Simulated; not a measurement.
# Co2Sb2, PBE +U: a self-consistent calculation at fixed positions

Program: an electronic-structure code (development build), plane waves with its own PAW datasets. The cell is a known structure type with other elements put in, at an estimated volume. It was generated, and needn't be a real material.

## Input

Lengths are in Å, energies in eV and positions fractional. Keys for the starting density, mixing and convergence are left out.

```yaml
crystal:
  lattice:
    - [5.53914899, 2.7695745, 2.7695745]
    - [2.7695745, 5.53914899, 2.7695745]
    - [2.7695745, 2.7695745, 5.53914899]
  symmetry: { detect: false, time_reversal: true }
  atoms:
    - { symbol: Co, position: [0.0, 0.0, 0.0], spin: 4.0 }
    - { symbol: Co, position: [0.5, 0.5, 0.5], spin: 4.0 }
    - { symbol: Sb, position: [0.25, 0.25, 0.25] }
    - { symbol: Sb, position: [0.75, 0.75, 0.75] }
kpoints:
  mp_grid: { grid: [5, 5, 5], shift: [0.5, 0.5, 0.5] }
magnetization:
  spin_polarized: true
scf:
  occupations: { method: fermi_dirac }
hamiltonian:
  pseudopotentials: { kind: paw }
  xc: pbe
  hubbard:
    projectors: all-electron-ortho-atomic
    sites: [{ species: Co, l: d, u_eff: 4.98 }]
basis:
  ecutwfc: 420
```

## Result

- Free energy: -23215.7354 eV per cell, -5803.9339 eV per atom (its zero depends on the PAW datasets)
- Energy extrapolated to zero smearing: -23215.7016 eV per cell
- Valence electrons: 64
- k-points at the start of the run: 63
- Spin: collinear
- Total spin moment of the cell: about 4.0 μB

Electrons near each atom are the smooth valence density's integral over a sphere (radii in Å: Co 1.39, Sb 1.40). The spheres may overlap, only waves up to 11 Å⁻¹ are summed, and the values aren't ionic charges. The spin moments are the program's own, from other spheres that don't overlap.

| Atom | Electrons | Spin moment, μB |
|---|---|---|
| Co 1 | 16.27 | 1.99 |
| Co 2 | 16.27 | 1.99 |
| Sb 3 | 13.06 | -0.04 |
| Sb 4 | 13.06 | -0.04 |

Long-wave Fourier components of the smooth valence density, as the integral over the cell of the density times exp(-iG·r), in electrons:

| h k l | d, Å | Re | Im |
|---|---|---|---|
| 2 2 2 | 3.198 | 7.30 | 0.00 |
| 1 0 1 | 3.198 | 7.27 | 0.00 |
| 1 1 0 | 3.198 | 7.29 | 0.00 |
| 0 1 1 | 3.198 | 7.29 | 0.00 |
| 1 1 2 | 2.770 | 40.5 | 0.00 |
| 1 2 1 | 2.770 | 40.5 | 0.00 |
| 2 1 1 | 2.770 | 40.5 | 0.00 |
| 2 2 3 | 2.132 | 0.03 | 0.00 |
| 3 2 2 | 2.132 | -0.03 | 0.00 |
| 2 3 3 | 1.958 | 30.3 | 0.00 |
| 3 2 3 | 1.958 | 30.2 | 0.00 |
| 3 3 2 | 1.958 | 30.3 | 0.00 |
| 0 1 -1 | 1.958 | 30.3 | 0.00 |
| 1 0 -1 | 1.958 | 30.4 | 0.00 |

This state isn't known to be the ground state.
